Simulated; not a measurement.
# O8Mn4Sn2, PBE +U: a self-consistent calculation at fixed positions

Program: an electronic-structure code (development build), plane waves with its own PAW datasets. The cell is a known structure type with other elements put in, at an estimated volume. It was generated, and needn't be a real material.

## Input

Lengths are in Å, energies in eV and positions fractional. Keys for the starting density, mixing and convergence are left out.

```yaml
crystal:
  lattice:
    - [5.07249135, 0.0, 0.0]
    - [0.0, 9.04377844, 0.0]
    - [0.0, 0.0, 2.92038691]
  atoms:
    - { symbol: O, position: [0.37, 0.31, 0.0] }
    - { symbol: O, position: [0.63, 0.69, 0.0] }
    - { symbol: O, position: [0.87, 0.19, 0.0] }
    - { symbol: O, position: [0.13, 0.81, 0.0] }
    - { symbol: Mn, position: [0.058, 0.32, 0.5] }
    - { symbol: Mn, position: [0.942, 0.68, 0.5] }
    - { symbol: Mn, position: [0.558, 0.18, 0.5] }
    - { symbol: Mn, position: [0.442, 0.82, 0.5] }
    - { symbol: Sn, position: [0.0, 0.0, 0.0] }
    - { symbol: Sn, position: [0.5, 0.5, 0.0] }
    - { symbol: O, position: [0.21, 0.05, 0.5] }
    - { symbol: O, position: [0.79, 0.95, 0.5] }
    - { symbol: O, position: [0.71, 0.45, 0.5] }
    - { symbol: O, position: [0.29, 0.55, 0.5] }
kpoints:
  mp_grid: { grid: [4, 2, 6], shift: [0.5, 0.5, 0.0] }
magnetization:
  spin_polarized: true
scf:
  occupations: { method: fermi_dirac }
hamiltonian:
  pseudopotentials: { kind: paw }
  xc: pbe
  hubbard:
    projectors: all-electron-ortho-atomic
    sites: [{ species: Mn, l: d, u_eff: 6.33 }]
basis:
  ecutwfc: 420
```

## Result

- Free energy: -32169.7814 eV per cell, -2297.8415 eV per atom (its zero depends on the PAW datasets)
- Energy extrapolated to zero smearing: -32169.7814 eV per cell
- Valence electrons: 136
- k-points at the start of the run: 24 (the crystal's symmetry wasn't imposed)
- Spin: collinear
- Total spin moment of the cell: about 0.0 μB

Electrons near each atom are the smooth valence density's integral over a sphere (radii in Å: O 0.95, Mn 1.40, Sn 1.40). The spheres may overlap, only waves up to 11 Å⁻¹ are summed, and the values aren't ionic charges. The spin moments are the program's own, from other spheres that don't overlap.

| Atom | Electrons | Spin moment, μB |
|---|---|---|
| O 1 | 5.95 | -0.01 |
| O 2 | 5.95 | 0.01 |
| O 3 | 5.95 | 0.01 |
| O 4 | 5.95 | -0.01 |
| Mn 5 | 14.39 | 4.16 |
| Mn 6 | 14.39 | -4.16 |
| Mn 7 | 14.39 | -4.16 |
| Mn 8 | 14.39 | 4.16 |
| Sn 9 | 14.70 | 0.00 |
| Sn 10 | 14.70 | 0.00 |
| O 11 | 6.00 | 0.00 |
| O 12 | 6.00 | 0.00 |
| O 13 | 6.00 | 0.00 |
| O 14 | 6.00 | 0.00 |

Long-wave Fourier components of the smooth valence density, as its integral over the cell times exp(-iG·r), in electrons:

| h k l | d, Å | Re | Im |
|---|---|---|---|
| 0 2 0 | 4.522 | -8.85 | 0.00 |
| 1 1 0 | 4.424 | 11.8 | 0.00 |
| 1 -1 0 | 4.424 | 11.8 | 0.00 |
| 1 2 0 | 3.375 | 10.7 | 0.00 |
| 1 -2 0 | 3.375 | -10.7 | 0.00 |
| 0 0 1 | 2.920 | -25.0 | 0.00 |
| 1 3 0 | 2.591 | 40.7 | 0.00 |
| 1 -3 0 | 2.591 | 40.7 | 0.00 |
| 2 0 0 | 2.536 | 26.5 | 0.00 |
| 0 2 1 | 2.453 | 12.5 | 0.00 |
| 0 2 -1 | 2.453 | 12.5 | 0.00 |
| 2 1 0 | 2.442 | -9.62 | 0.00 |
| 2 -1 0 | 2.442 | 9.62 | 0.00 |
| 1 1 1 | 2.437 | 28.1 | 0.00 |

This state isn't known to be the ground state.
